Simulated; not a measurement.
# Cu2W2O8, PBE +U: a self-consistent calculation at fixed positions

Program: an electronic-structure code (development build), plane waves with its own PAW datasets. The cell is strained, with displaced atoms. It was generated, and needn't be a real material.

## Input

Lengths are in Å, energies in eV and positions fractional. Keys for the starting density, mixing and convergence are left out.

```yaml
crystal:
  lattice:
    - [4.745585, 0.022442, 0.034002]
    - [0.575131, 5.864581, 0.008945]
    - [-0.093631, -0.101238, 4.904821]
  atoms:
    - { symbol: Cu, position: [0.500531, 0.660948, 0.250254], spin: 1.0 }
    - { symbol: Cu, position: [0.503879, 0.337796, 0.75958], spin: -1.0 }
    - { symbol: W, position: [0.018207, 0.181703, 0.244427], spin: 1.0 }
    - { symbol: W, position: [0.986585, 0.827569, 0.741133], spin: -1.0 }
    - { symbol: O, position: [0.245513, 0.357927, 0.41823] }
    - { symbol: O, position: [0.749399, 0.645418, 0.575509] }
    - { symbol: O, position: [0.220931, 0.898592, 0.43536] }
    - { symbol: O, position: [0.786758, 0.116198, 0.572425] }
    - { symbol: O, position: [0.733431, 0.391483, 0.096436] }
    - { symbol: O, position: [0.256507, 0.615667, 0.903093] }
    - { symbol: O, position: [0.775761, 0.903728, 0.055008] }
    - { symbol: O, position: [0.227082, 0.096939, 0.940464] }
kpoints:
  mp_grid: { grid: [4, 3, 4], shift: [0.0, 0.0, 0.0] }
magnetization:
  spin_polarized: true
scf:
  occupations: { method: tetrahedron }
hamiltonian:
  pseudopotentials: { kind: paw }
  xc: pbe
  hubbard:
    projectors: all-electron-ortho-atomic
    sites: [{ species: Cu, l: d, u_eff: 2.13 }]
basis:
  ecutwfc: 420
```

## Result

- Free energy: -38557.7273 eV per cell, -3213.1439 eV per atom (its zero depends on the PAW datasets)
- Valence electrons: 114
- k-points at the start of the run: 26
- Spin: collinear
- Total spin moment of the cell: about 0.0 μB

Electrons near each atom are the smooth valence density's integral over a sphere (radii in Å: Cu 1.40, W 1.40, O 0.95). The spheres may overlap, only waves up to 11 Å⁻¹ are summed, and the values aren't ionic charges. The spin moments are the program's own, from other spheres that don't overlap.

| Atom | Electrons | Spin moment, μB |
|---|---|---|
| Cu 1 | 18.65 | 0.63 |
| Cu 2 | 18.62 | -0.63 |
| W 3 | 13.44 | 0.00 |
| W 4 | 13.40 | 0.00 |
| O 5 | 5.75 | -0.04 |
| O 6 | 5.73 | 0.05 |
| O 7 | 5.77 | 0.04 |
| O 8 | 5.75 | -0.05 |
| O 9 | 5.74 | -0.01 |
| O 10 | 5.72 | 0.00 |
| O 11 | 5.72 | -0.01 |
| O 12 | 5.76 | 0.00 |

Long-wave Fourier components of the smooth valence density, as its integral over the cell times exp(-iG·r), in electrons:

| h k l | d, Å | Re | Im |
|---|---|---|---|
| 0 1 0 | 5.861 | -5.91 | -0.51 |
| 0 0 1 | 4.905 | 0.45 | 0.18 |
| 1 0 0 | 4.721 | -9.90 | 0.10 |
| 1 1 0 | 3.875 | 25.6 | -0.92 |
| 0 1 -1 | 3.799 | -8.89 | -2.19 |
| 0 1 1 | 3.726 | 7.48 | -0.30 |
| 1 -1 0 | 3.506 | 28.6 | -0.41 |
| 1 0 -1 | 3.418 | -0.50 | -0.25 |
| 1 0 1 | 3.385 | -3.74 | 0.29 |
| 1 1 -1 | 3.072 | 40.4 | -0.32 |
| 1 1 1 | 3.010 | -36.4 | 2.04 |
| 0 2 0 | 2.930 | -16.9 | 0.18 |
| 1 -1 1 | 2.858 | 32.5 | -1.09 |
| 1 -1 -1 | 2.846 | -33.5 | 0.23 |

This state isn't known to be the ground state.
